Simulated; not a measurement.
# ScN, r2SCAN: a self-consistent calculation at fixed positions

Program: an electronic-structure code (development build), plane waves with its own PAW datasets. The cell is a known structure type with other elements put in, at an estimated volume. It was generated, and needn't be a real material.

## Input

Lengths are in Å, energies in eV and positions fractional. Keys for the starting density, mixing and convergence are left out.

```yaml
crystal:
  lattice:
    - [0.0, 2.222311, 2.222311]
    - [2.222311, 0.0, 2.222311]
    - [2.222311, 2.222311, 0.0]
  atoms:
    - { symbol: Sc, position: [0.0, 0.0, 0.0] }
    - { symbol: "N", position: [0.5, 0.5, 0.5] }
kpoints:
  mp_grid: { grid: [7, 7, 7], shift: [0.0, 0.0, 0.0] }
magnetization:
  spin_polarized: false
scf:
  occupations: { method: gaussian, width: 0.0109 }
  lower_state_search: "off"
hamiltonian:
  pseudopotentials: { kind: paw }
  xc: r2scan
basis:
  ecutwfc: 500
```

## Result

- Free energy: -2529.7583 eV per cell, -1264.8791 eV per atom (its zero depends on the PAW datasets)
- Energy extrapolated to zero smearing: -2529.7583 eV per cell
- Valence electrons: 16
- k-points at the start of the run: 20
- Spin: not polarised

Electrons near each atom are the smooth valence density's integral over a sphere (radii in Å: Sc 1.40, N 1.02). The spheres may overlap, only waves up to 11 Å⁻¹ are summed, and the values aren't ionic charges.

| Atom | Electrons |
|---|---|
| Sc 1 | 10.03 |
| N 2 | 5.00 |

Long-wave Fourier components of the smooth valence density, as its integral over the cell times exp(-iG·r), in electrons:

| h k l | d, Å | Re | Im |
|---|---|---|---|
| 0 0 1 | 2.566 | 2.44 | 0.00 |
| 0 1 0 | 2.566 | 2.44 | 0.00 |
| 1 0 0 | 2.566 | 2.44 | 0.00 |
| 1 1 1 | 2.566 | 2.44 | 0.00 |
| 0 1 1 | 2.222 | 7.22 | 0.00 |
| 1 0 1 | 2.222 | 7.22 | 0.00 |
| 1 1 0 | 2.222 | 7.22 | 0.00 |
| 1 2 1 | 1.571 | 3.79 | 0.00 |
| 2 1 1 | 1.571 | 3.79 | 0.00 |
| 0 1 -1 | 1.571 | 3.79 | 0.00 |
| 1 0 -1 | 1.571 | 3.79 | 0.00 |
| 1 1 2 | 1.571 | 3.79 | 0.00 |
| 1 -1 0 | 1.571 | 3.79 | 0.00 |
| 0 1 2 | 1.340 | 1.08 | 0.00 |

This state isn't known to be the ground state.
